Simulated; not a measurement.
# Ba2CuWO6, r2SCAN: a self-consistent calculation at fixed positions

Program: an electronic-structure code (development build), plane waves with its own PAW datasets. The cell is a slab in vacuum. It was generated, and needn't be a real material.

## Input

Lengths are in Å, energies in eV and positions fractional. Keys for the starting density, mixing and convergence are left out.

```yaml
crystal:
  lattice:
    - [5.57069, 0.0, 0.0]
    - [2.871445, 5.029093, 0.0]
    - [0.0, 0.0, 16.791201]
  atoms:
    - { symbol: Ba, position: [0.354799, 0.411772, 0.103942], spin: 0.0 }
    - { symbol: Ba, position: [0.000631, 0.117837, 0.247582], spin: 0.0 }
    - { symbol: Cu, position: [0.012566, 0.046823, 0.029376], spin: 1.0 }
    - { symbol: W, position: [0.673296, 0.775635, 0.165014], spin: -1.0 }
    - { symbol: O, position: [0.340735, 0.9165, 0.106029], spin: 0.0 }
    - { symbol: O, position: [0.519945, 0.632243, 0.247701], spin: 0.0 }
    - { symbol: O, position: [0.006576, 0.637598, 0.235185], spin: 0.0 }
    - { symbol: O, position: [0.839417, 0.926712, 0.093377], spin: 0.0 }
    - { symbol: O, position: [0.795799, 0.467191, 0.105616], spin: 0.0 }
    - { symbol: O, position: [0.540915, 0.068148, 0.229693], spin: 0.0 }
kpoints:
  mp_grid: { grid: [4, 4, 1], shift: [0.0, 0.0, 0.0] }
magnetization:
  spin_polarized: true
scf:
  occupations: { method: fermi_dirac }
hamiltonian:
  pseudopotentials: { kind: paw }
  xc: r2scan
basis:
  ecutwfc: 500
```

## Result

- Free energy: -32372.8053 eV per cell, -3237.2805 eV per atom (its zero depends on the PAW datasets)
- Energy extrapolated to zero smearing: -32372.7504 eV per cell
- Valence electrons: 89
- k-points at the start of the run: 10
- Spin: collinear
- Total spin moment of the cell: about 1.0 μB

Electrons near each atom are the smooth valence density's integral over a sphere (radii in Å: Ba 1.40, Cu 1.40, W 1.40, O 0.95). The spheres may overlap, only waves up to 11 Å⁻¹ are summed, and the values aren't ionic charges. The spin moments are the program's own, from other spheres that don't overlap.

| Atom | Electrons | Spin moment, μB |
|---|---|---|
| Ba 1 | 7.38 | 0.00 |
| Ba 2 | 7.33 | 0.00 |
| Cu 3 | 18.62 | 0.18 |
| W 4 | 13.57 | -0.03 |
| O 5 | 5.76 | 0.04 |
| O 6 | 5.57 | 0.39 |
| O 7 | 5.61 | 0.27 |
| O 8 | 5.78 | 0.05 |
| O 9 | 5.77 | 0.01 |
| O 10 | 5.77 | 0.04 |

Long-wave Fourier components of the smooth valence density, as its integral over the cell times exp(-iG·r), in electrons:

| h k l | d, Å | Re | Im |
|---|---|---|---|
| 0 0 1 | 16.791 | 48.9 | -59.2 |
| 0 0 2 | 8.396 | -7.72 | -45.7 |
| 0 0 3 | 5.597 | -8.90 | -8.50 |
| 0 1 0 | 5.029 | 19.1 | 8.03 |
| 1 1 0 | 4.908 | 6.43 | -9.50 |
| 1 0 0 | 4.838 | 10.5 | 10.1 |
| 0 1 1 | 4.818 | 26.5 | -4.49 |
| 0 1 -1 | 4.818 | 6.48 | 6.91 |
| 1 1 1 | 4.711 | 5.45 | -1.07 |
| 1 1 -1 | 4.711 | 14.8 | -11.4 |
| 1 0 1 | 4.649 | 21.5 | 5.85 |
| 1 0 -1 | 4.649 | 3.06 | 2.35 |
| 0 1 2 | 4.314 | 20.0 | -17.3 |
| 0 1 -2 | 4.314 | 5.03 | -3.45 |

This state isn't known to be the ground state.
